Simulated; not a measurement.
# La2Sn6, a composed functional: a self-consistent calculation at fixed positions

Program: an electronic-structure code (development build), plane waves with its own PAW datasets. The cell is disordered. It was generated, and needn't be a real material.

## Input

Lengths are in Å, energies in eV and positions fractional. Keys for the starting density, mixing and convergence are left out.

```yaml
crystal:
  lattice:
    - [5.0135, -0.827007, 0.663959]
    - [0.37098, 7.638645, 0.974611]
    - [-0.184111, 0.210243, 5.957842]
  atoms:
    - { symbol: La, position: [0.39756, 0.534591, 0.70376] }
    - { symbol: La, position: [0.1817, 0.173116, 0.176069] }
    - { symbol: Sn, position: [0.962148, 0.742268, 0.918854] }
    - { symbol: Sn, position: [0.677557, 0.879292, 0.348992] }
    - { symbol: Sn, position: [0.604432, 0.501508, 0.200745] }
    - { symbol: Sn, position: [0.061452, 0.087053, 0.704715] }
    - { symbol: Sn, position: [0.600583, 0.185796, 0.544688] }
    - { symbol: Sn, position: [0.486581, 0.8979, 0.914964] }
kpoints:
  mp_grid: { grid: [4, 3, 3], shift: [0.0, 0.5, 0.5] }
magnetization:
  spin_polarized: false
scf:
  occupations: { method: fermi_dirac }
  lower_state_search: "off"
hamiltonian:
  pseudopotentials: { kind: paw }
  xc: { exchange: pbe, correlation: pbe }
basis:
  ecutwfc: 420
```

## Result

- Free energy: -48644.7740 eV per cell, -6080.5967 eV per atom (its zero depends on the PAW datasets)
- Energy extrapolated to zero smearing: -48644.6822 eV per cell
- Valence electrons: 106
- k-points at the start of the run: 19
- Spin: not polarised

Electrons near each atom are the smooth valence density's integral over a sphere (radii in Å: La 1.40, Sn 1.40). The spheres may overlap, only waves up to 11 Å⁻¹ are summed, and the values aren't ionic charges.

| Atom | Electrons |
|---|---|
| La 1 | 8.29 |
| La 2 | 8.31 |
| Sn 3 | 12.45 |
| Sn 4 | 12.32 |
| Sn 5 | 12.40 |
| Sn 6 | 12.51 |
| Sn 7 | 12.48 |
| Sn 8 | 12.46 |

Long-wave Fourier components of the smooth valence density, as the integral over the cell of the density times exp(-iG·r), in electrons:

| h k l | d, Å | Re | Im |
|---|---|---|---|
| 0 1 0 | 7.561 | 17.1 | 4.71 |
| 0 0 1 | 5.851 | 3.80 | 6.03 |
| 1 0 0 | 5.069 | -15.7 | 9.99 |
| 0 1 1 | 5.064 | -5.65 | 28.3 |
| 1 -1 0 | 4.450 | 17.0 | -0.27 |
| 0 1 -1 | 4.288 | -3.40 | 9.20 |
| 1 0 1 | 4.061 | 20.9 | 2.60 |
| 1 1 0 | 4.006 | -1.64 | -0.31 |
| 0 2 0 | 3.781 | 2.90 | -4.77 |
| 1 0 -1 | 3.637 | -5.18 | -18.0 |
| 1 1 1 | 3.619 | -12.5 | -1.63 |
| 1 -1 -1 | 3.547 | 2.00 | -0.39 |
| 1 -1 1 | 3.537 | 1.40 | -15.0 |
| 0 2 1 | 3.455 | 10.4 | 5.40 |

This state isn't known to be the ground state.
